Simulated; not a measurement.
# H2Cr, PBE +U: a self-consistent calculation at fixed positions

Program: an electronic-structure code (development build), plane waves with its own PAW datasets. The cell is a crystal's, with a point defect. It was generated, and needn't be a real material.

## Input

Lengths are in Å, energies in eV and positions fractional. Keys for the starting density, mixing and convergence are left out.

```yaml
crystal:
  lattice:
    - [0.02014, 1.953574, 1.957922]
    - [1.970787, 0.010326, 1.967736]
    - [1.975159, 1.96776, 0.005954]
  atoms:
    - { symbol: H, position: [0.24434, 0.238421, 0.27035], spin: 0.0 }
    - { symbol: Cr, position: [0.748832, 0.729438, 0.728666], spin: 3.0 }
    - { symbol: H, position: [0.995051, 0.989016, 0.977121], spin: 0.0 }
kpoints:
  mp_grid: { grid: [8, 8, 8], shift: [0.0, 0.5, 0.5] }
magnetization:
  spin_polarized: true
scf:
  occupations: { method: fermi_dirac }
hamiltonian:
  pseudopotentials: { kind: paw }
  xc: pbe
  hubbard:
    projectors: all-electron-ortho-atomic
    sites: [{ species: Cr, l: d, u_eff: 5.57 }]
basis:
  ecutwfc: 420
```

## Result

- Free energy: -3403.9063 eV per cell, -1134.6354 eV per atom (its zero depends on the PAW datasets)
- Energy extrapolated to zero smearing: -3403.8928 eV per cell
- Valence electrons: 16
- k-points at the start of the run: 256
- Spin: collinear
- Total spin moment of the cell: about 3.8 μB

Electrons near each atom are the smooth valence density's integral over a sphere (radii in Å: H 0.66, Cr 1.40). The spheres may overlap, only waves up to 11 Å⁻¹ are summed, and the values aren't ionic charges. The spin moments are the program's own, from other spheres that don't overlap.

| Atom | Electrons | Spin moment, μB |
|---|---|---|
| H 1 | 0.72 | -0.09 |
| Cr 2 | 14.30 | 2.62 |
| H 3 | 0.86 | -0.07 |

Eigenvalues of the Hubbard occupation matrices (spin up; spin down):

- Cr 2 3d: 0.91 0.91 0.92 0.93 0.93; 0.10 0.10 0.15 0.15 0.16

Long-wave Fourier components of the smooth valence density, as the integral over the cell of the density times exp(-iG·r), in electrons:

| h k l | d, Å | Re | Im |
|---|---|---|---|
| 1 1 1 | 2.276 | 2.64 | -6.76 |
| 0 0 1 | 2.267 | -0.53 | 7.14 |
| 0 1 0 | 2.261 | -0.38 | 7.09 |
| 1 0 0 | 2.245 | 0.53 | 7.09 |
| 0 1 1 | 1.963 | -6.35 | -1.59 |
| 1 1 0 | 1.960 | -6.50 | -0.90 |
| 1 0 1 | 1.955 | -6.48 | -0.81 |
| 1 1 2 | 1.394 | 4.11 | 1.63 |
| 1 2 1 | 1.392 | 4.12 | 1.63 |
| 0 1 -1 | 1.386 | 4.40 | 0.01 |
| 2 1 1 | 1.383 | 4.22 | 1.14 |
| 1 0 -1 | 1.381 | 4.34 | -0.49 |
| 1 -1 0 | 1.377 | 4.32 | -0.49 |
| 1 2 2 | 1.190 | -1.28 | 2.33 |

This state isn't known to be the ground state.
